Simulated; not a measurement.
# Co8Fe, r2SCAN: a self-consistent calculation at fixed positions

Program: an electronic-structure code (development build), plane waves with its own PAW datasets. The system is an isolated atom, molecule or cluster in a periodic box.

## Input

Lengths are in Å, energies in eV and positions fractional. Keys for the starting density, mixing and convergence are left out.

```yaml
crystal:
  lattice:
    - [15.194937, 0.0, 0.0]
    - [0.0, 14.852274, 0.0]
    - [0.0, 0.0, 14.21813]
  atoms:
    - { symbol: Co, position: [0.555750382, 0.37152994, 0.591477944] }
    - { symbol: Co, position: [0.471547232, 0.632399711, 0.608478794] }
    - { symbol: Co, position: [0.359310469, 0.459657888, 0.415324528] }
    - { symbol: Co, position: [0.389233936, 0.460378096, 0.616004348] }
    - { symbol: Co, position: [0.615398815, 0.546226671, 0.383995652] }
    - { symbol: Co, position: [0.640689531, 0.543768144, 0.579673066] }
    - { symbol: Co, position: [0.528420532, 0.367600289, 0.391540877] }
    - { symbol: Fe, position: [0.496346249, 0.501949225, 0.497336662] }
    - { symbol: Co, position: [0.442114111, 0.629337997, 0.402808289] }
kpoints:
  mp_grid: { grid: [1, 1, 1], shift: [0.0, 0.0, 0.0] }
magnetization:
  spin_polarized: false
scf:
  occupations: { method: fermi_dirac }
  lower_state_search: "off"
hamiltonian:
  pseudopotentials: { kind: paw }
  xc: r2scan
basis:
  ecutwfc: 500
```

## Result

- Free energy: -45500.6666 eV per cell, -5055.6296 eV per atom (its zero depends on the PAW datasets)
- Energy extrapolated to zero smearing: -45499.9507 eV per cell
- Valence electrons: 152
- k-points at the start of the run: 1
- Spin: not polarised

Electrons near each atom are the smooth valence density's integral over a sphere (radii in Å: Co 1.39, Fe 1.40). The spheres may overlap, only waves up to 11 Å⁻¹ are summed, and the values aren't ionic charges.

| Atom | Electrons |
|---|---|
| Co 1 | 15.94 |
| Co 2 | 15.93 |
| Co 3 | 15.96 |
| Co 4 | 15.97 |
| Co 5 | 15.94 |
| Co 6 | 15.93 |
| Co 7 | 15.92 |
| Fe 8 | 15.60 |
| Co 9 | 15.95 |

Long-wave Fourier components of the smooth valence density, as its integral over the cell times exp(-iG·r), in electrons:

| h k l | d, Å | Re | Im |
|---|---|---|---|
| 1 0 0 | 15.195 | -127 | -0.21 |
| 0 1 0 | 14.852 | -126 | 1.27 |
| 0 0 1 | 14.218 | -124 | -1.22 |
| 1 1 0 | 10.621 | 104 | -0.51 |
| 1 -1 0 | 10.621 | 103 | 1.15 |
| 1 0 1 | 10.382 | 102 | 0.70 |
| 1 0 -1 | 10.382 | 104 | -0.81 |
| 0 1 1 | 10.271 | 103 | 0.06 |
| 0 1 -1 | 10.271 | 104 | -1.78 |
| 1 1 1 | 8.509 | -83.7 | 0.00 |
| 1 1 -1 | 8.509 | -86.0 | 0.85 |
| 1 -1 1 | 8.509 | -85.0 | -1.18 |
| 1 -1 -1 | 8.509 | -83.9 | 0.03 |
| 2 0 0 | 7.598 | 68.3 | 0.89 |

This state isn't known to be the ground state.
